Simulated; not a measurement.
# Ag2P2Eu2, PBE: a self-consistent calculation at fixed positions

Program: an electronic-structure code (development build), plane waves with its own PAW datasets. The cell is strained, with displaced atoms. It was generated, and needn't be a real material.

## Input

Lengths are in Å, energies in eV and positions fractional. Keys for the starting density, mixing and convergence are left out.

```yaml
crystal:
  lattice:
    - [2.26439, 3.974432, 0.053799]
    - [-2.271152, 3.978336, 0.013478]
    - [0.073917, 0.071207, 8.184638]
  atoms:
    - { symbol: Ag, position: [0.367843, 0.341466, 0.708643] }
    - { symbol: Ag, position: [0.595051, 0.665613, 0.269564] }
    - { symbol: P, position: [0.314554, 0.339409, 0.247882] }
    - { symbol: P, position: [0.642159, 0.64775, 0.778518] }
    - { symbol: Eu, position: [0.963152, 0.008347, 0.029099] }
    - { symbol: Eu, position: [0.009149, 0.970409, 0.507412] }
kpoints:
  mp_grid: { grid: [5, 5, 3], shift: [0.5, 0.5, 0.5] }
magnetization:
  spin_polarized: false
scf:
  occupations: { method: fermi_dirac, width: 0.0147 }
  lower_state_search: "off"
hamiltonian:
  pseudopotentials: { kind: paw }
  xc: pbe
basis:
  ecutwfc: 420
```

## Result

- Free energy: -34214.7699 eV per cell, -5702.4617 eV per atom (its zero depends on the PAW datasets)
- Energy extrapolated to zero smearing: -34214.7459 eV per cell
- Valence electrons: 82
- k-points at the start of the run: 38
- Spin: not polarised

Electrons near each atom are the smooth valence density's integral over a sphere (radii in Å: Ag 1.40, P 1.39, Eu 1.40). The spheres may overlap, only waves up to 11 Å⁻¹ are summed, and the values aren't ionic charges.

| Atom | Electrons |
|---|---|
| Ag 1 | 18.13 |
| Ag 2 | 18.15 |
| P 3 | 4.43 |
| P 4 | 4.36 |
| Eu 5 | 14.66 |
| Eu 6 | 14.71 |

Long-wave Fourier components of the smooth valence density, as its integral over the cell times exp(-iG·r), in electrons:

| h k l | d, Å | Re | Im |
|---|---|---|---|
| 0 0 1 | 8.183 | -6.19 | -2.60 |
| 0 0 2 | 4.091 | -10.1 | -8.34 |
| 1 1 0 | 3.976 | 16.3 | 2.77 |
| 0 1 0 | 3.943 | 4.54 | 1.77 |
| 1 0 0 | 3.936 | -1.96 | -1.01 |
| 1 1 1 | 3.600 | -21.8 | -4.90 |
| 1 0 1 | 3.581 | 17.3 | 5.54 |
| 0 1 -1 | 3.562 | -16.7 | 1.26 |
| 1 1 -1 | 3.552 | 23.0 | 1.50 |
| 0 1 1 | 3.542 | 21.7 | -2.72 |
| 1 0 -1 | 3.514 | -11.0 | 4.74 |
| 1 1 2 | 2.876 | 32.6 | 1.51 |
| 1 0 2 | 2.871 | 30.2 | 0.14 |
| 0 1 -2 | 2.849 | 39.0 | 2.73 |

This state isn't known to be the ground state.
